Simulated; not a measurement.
# Si8Li4Ca4, a composed functional: a self-consistent calculation at fixed positions

Program: an electronic-structure code (development build), plane waves with its own PAW datasets. The cell is a slab in vacuum. It was generated, and needn't be a real material.

## Input

Lengths are in Å, energies in eV and positions fractional. Keys for the starting density, mixing and convergence are left out.

```yaml
crystal:
  lattice:
    - [8.051253, 0.0, 0.0]
    - [0.089937, 3.823846, 0.0]
    - [0.0, 0.0, 26.19632827]
  atoms:
    - { symbol: Si, position: [0.213193, 0.229817, 0.37385213] }
    - { symbol: Si, position: [0.264511, 0.729759, 0.57971222] }
    - { symbol: Si, position: [0.721809, 0.280256, 0.63804633] }
    - { symbol: Si, position: [0.763618, 0.747278, 0.43132757] }
    - { symbol: Li, position: [0.991346, 0.269572, 0.4464941] }
    - { symbol: Li, position: [0.502977, 0.814231, 0.65201792] }
    - { symbol: Li, position: [0.487229, 0.263291, 0.57009571] }
    - { symbol: Li, position: [0.999411, 0.735888, 0.35037741] }
    - { symbol: Si, position: [0.677395, 0.251606, 0.4685776] }
    - { symbol: Si, position: [0.839156, 0.786103, 0.67552705] }
    - { symbol: Si, position: [0.138164, 0.266279, 0.53594952] }
    - { symbol: Si, position: [0.33948, 0.68835, 0.32447295] }
    - { symbol: Ca, position: [0.14841, 0.264799, 0.66596605] }
    - { symbol: Ca, position: [0.358447, 0.715787, 0.46029521] }
    - { symbol: Ca, position: [0.629102, 0.231328, 0.33252386] }
    - { symbol: Ca, position: [0.855206, 0.736437, 0.552336] }
kpoints:
  mp_grid: { grid: [3, 5, 1], shift: [0.5, 0.5, 0.0] }
magnetization:
  spin_polarized: false
scf:
  occupations: { method: fermi_dirac }
  lower_state_search: "off"
hamiltonian:
  pseudopotentials: { kind: paw }
  xc: { exchange: { slater: 0.57, rpbe: 0.43 }, correlation: lda }
efield:
  axis: 3
  dipole_correction: true
basis:
  ecutwfc: 420
```

## Result

- Free energy: -13053.1500 eV per cell, -815.8219 eV per atom (its zero depends on the PAW datasets)
- Energy extrapolated to zero smearing: -13053.0488 eV per cell
- Valence electrons: 84
- k-points at the start of the run: 8
- Spin: not polarised

Electrons near each atom are the smooth valence density's integral over a sphere (radii in Å: Si 1.40, Li 1.40, Ca 1.40). The spheres may overlap, only waves up to 11 Å⁻¹ are summed, and the values aren't ionic charges.

| Atom | Electrons |
|---|---|
| Si 1 | 3.21 |
| Si 2 | 3.33 |
| Si 3 | 3.39 |
| Si 4 | 3.47 |
| Li 5 | 2.84 |
| Li 6 | 2.69 |
| Li 7 | 2.75 |
| Li 8 | 2.61 |
| Si 9 | 3.49 |
| Si 10 | 3.28 |
| Si 11 | 3.31 |
| Si 12 | 3.12 |
| Ca 13 | 8.39 |
| Ca 14 | 8.41 |
| Ca 15 | 8.37 |
| Ca 16 | 8.47 |

Long-wave Fourier components of the smooth valence density, as its integral over the cell times exp(-iG·r), in electrons:

| h k l | d, Å | Re | Im |
|---|---|---|---|
| 0 0 1 | 26.196 | -61.4 | 1.57 |
| 0 0 2 | 13.098 | 15.0 | -2.22 |
| 0 0 3 | 8.732 | 15.1 | 1.64 |
| 1 0 0 | 8.049 | -0.06 | -0.12 |
| 1 0 1 | 7.694 | 1.41 | 9.43 |
| 1 0 -1 | 7.694 | -2.10 | -9.25 |
| 1 0 2 | 6.858 | 0.15 | -9.23 |
| 1 0 -2 | 6.858 | 1.89 | 9.29 |
| 0 0 4 | 6.549 | -11.6 | -0.25 |
| 1 0 3 | 5.918 | -4.06 | 1.65 |
| 1 0 -3 | 5.918 | 2.19 | -1.97 |
| 0 0 5 | 5.239 | -7.88 | -1.21 |
| 1 0 4 | 5.080 | 7.18 | 2.62 |
| 1 0 -4 | 5.080 | -7.51 | -2.51 |

This state isn't known to be the ground state.
